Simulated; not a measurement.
# Y2Pt4, a composed functional: a self-consistent calculation at fixed positions

Program: an electronic-structure code (development build), plane waves with its own PAW datasets. The cell is a known structure type with other elements put in, then strained and with its atoms displaced. It was generated, and needn't be a real material.

## Input

Lengths are in Å, energies in eV and positions fractional. Keys for the starting density, mixing and convergence are left out.

```yaml
crystal:
  lattice:
    - [0.034825, 3.877288, 4.048834]
    - [3.947637, 0.029432, 4.054227]
    - [3.980337, 3.915382, -0.003269]
  atoms:
    - { symbol: "Y", position: [0.003256, 0.995325, 0.988014] }
    - { symbol: "Y", position: [0.241217, 0.248622, 0.251625] }
    - { symbol: Pt, position: [0.635745, 0.613224, 0.620797] }
    - { symbol: Pt, position: [0.129664, 0.617626, 0.623297] }
    - { symbol: Pt, position: [0.619604, 0.633739, 0.117311] }
    - { symbol: Pt, position: [0.630963, 0.126175, 0.620721] }
kpoints:
  mp_grid: { grid: [4, 4, 4], shift: [0.0, 0.5, 0.0] }
magnetization:
  spin_polarized: false
scf:
  occupations: { method: fermi_dirac }
  lower_state_search: "off"
hamiltonian:
  pseudopotentials: { kind: paw }
  xc: { exchange: r2scan, correlation: pbe }
basis:
  ecutwfc: 500
```

## Result

- Free energy: -57864.0332 eV per cell, -9644.0055 eV per atom (its zero depends on the PAW datasets)
- Energy extrapolated to zero smearing: -57863.9767 eV per cell
- Valence electrons: 94
- k-points at the start of the run: 32
- Spin: not polarised

Electrons near each atom are the smooth valence density's integral over a sphere (radii in Å: Y 1.40, Pt 1.40). The spheres may overlap, only waves up to 11 Å⁻¹ are summed, and the values aren't ionic charges.

| Atom | Electrons |
|---|---|
| Y 1 | 8.72 |
| Y 2 | 8.72 |
| Pt 3 | 16.96 |
| Pt 4 | 16.97 |
| Pt 5 | 16.96 |
| Pt 6 | 16.97 |

Long-wave Fourier components of the smooth valence density, as its integral over the cell times exp(-iG·r), in electrons:

| h k l | d, Å | Re | Im |
|---|---|---|---|
| 0 0 1 | 4.600 | -13.1 | 13.3 |
| 1 1 1 | 4.595 | -13.2 | -12.3 |
| 0 1 0 | 4.548 | -13.4 | 12.2 |
| 1 0 0 | 4.540 | -11.9 | 13.1 |
| 1 1 0 | 4.053 | 0.19 | -0.40 |
| 0 1 1 | 3.946 | 1.90 | 0.82 |
| 1 0 1 | 3.881 | -1.54 | 0.02 |
| 1 2 1 | 2.828 | 9.51 | 0.48 |
| 1 0 -1 | 2.827 | 9.40 | -1.22 |
| 0 1 -1 | 2.806 | 9.45 | 2.13 |
| 2 1 1 | 2.800 | 9.31 | 1.27 |
| 1 1 2 | 2.791 | 9.30 | 0.07 |
| 1 -1 0 | 2.744 | 9.02 | 0.54 |
| 1 1 -1 | 2.433 | 15.7 | -17.1 |

This state isn't known to be the ground state.
